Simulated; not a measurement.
# ReLi3, a composed functional: a self-consistent calculation at fixed positions

Program: an electronic-structure code (development build), plane waves with its own PAW datasets. The cell is a known structure type with other elements put in, at an estimated volume. It was generated, and needn't be a real material.

## Input

Lengths are in Å, energies in eV and positions fractional. Keys for the starting density, mixing and convergence are left out.

```yaml
crystal:
  lattice:
    - [0.0, 3.075731, 3.075731]
    - [3.075731, 0.0, 3.075731]
    - [3.075731, 3.075731, 0.0]
  atoms:
    - { symbol: Re, position: [0.0, 0.0, 0.0] }
    - { symbol: Li, position: [0.5, 0.5, 0.5] }
    - { symbol: Li, position: [0.25, 0.25, 0.25] }
    - { symbol: Li, position: [0.75, 0.75, 0.75] }
kpoints:
  mp_grid: { grid: [5, 5, 5], shift: [0.0, 0.0, 0.0] }
magnetization:
  spin_polarized: false
scf:
  occupations: { method: fermi_dirac, width: 0.0215 }
  lower_state_search: "off"
hamiltonian:
  pseudopotentials: { kind: paw }
  xc:
    exchange: { pbe: { weight: 1.0, kappa: 1.11, mu: 0.1122 } }
    correlation: pbesol
basis:
  ecutwfc: 420
```

## Result

- Free energy: -11325.9736 eV per cell, -2831.4934 eV per atom (its zero depends on the PAW datasets)
- Energy extrapolated to zero smearing: -11325.9646 eV per cell
- Valence electrons: 24
- k-points at the start of the run: 10
- Spin: not polarised

Electrons near each atom are the smooth valence density's integral over a sphere (radii in Å: Re 1.40, Li 1.40). The spheres may overlap, only waves up to 11 Å⁻¹ are summed, and the values aren't ionic charges.

| Atom | Electrons |
|---|---|
| Re 1 | 13.29 |
| Li 2 | 2.81 |
| Li 3 | 3.08 |
| Li 4 | 3.08 |

Long-wave Fourier components of the smooth valence density, as its integral over the cell times exp(-iG·r), in electrons:

| h k l | d, Å | Re | Im |
|---|---|---|---|
| 0 0 1 | 3.551 | 7.54 | 0.00 |
| 0 1 0 | 3.551 | 7.54 | 0.00 |
| 1 0 0 | 3.551 | 7.54 | 0.00 |
| 1 1 1 | 3.551 | 7.54 | 0.00 |
| 0 1 1 | 3.076 | 6.44 | 0.00 |
| 1 0 1 | 3.076 | 6.44 | 0.00 |
| 1 1 0 | 3.076 | 6.44 | 0.00 |
| 0 1 -1 | 2.175 | 9.95 | 0.00 |
| 1 0 -1 | 2.175 | 9.95 | 0.00 |
| 1 1 2 | 2.175 | 9.95 | 0.00 |
| 1 2 1 | 2.175 | 9.95 | 0.00 |
| 1 -1 0 | 2.175 | 9.95 | 0.00 |
| 2 1 1 | 2.175 | 9.95 | 0.00 |
| 0 1 2 | 1.855 | 2.53 | 0.00 |

This state isn't known to be the ground state.
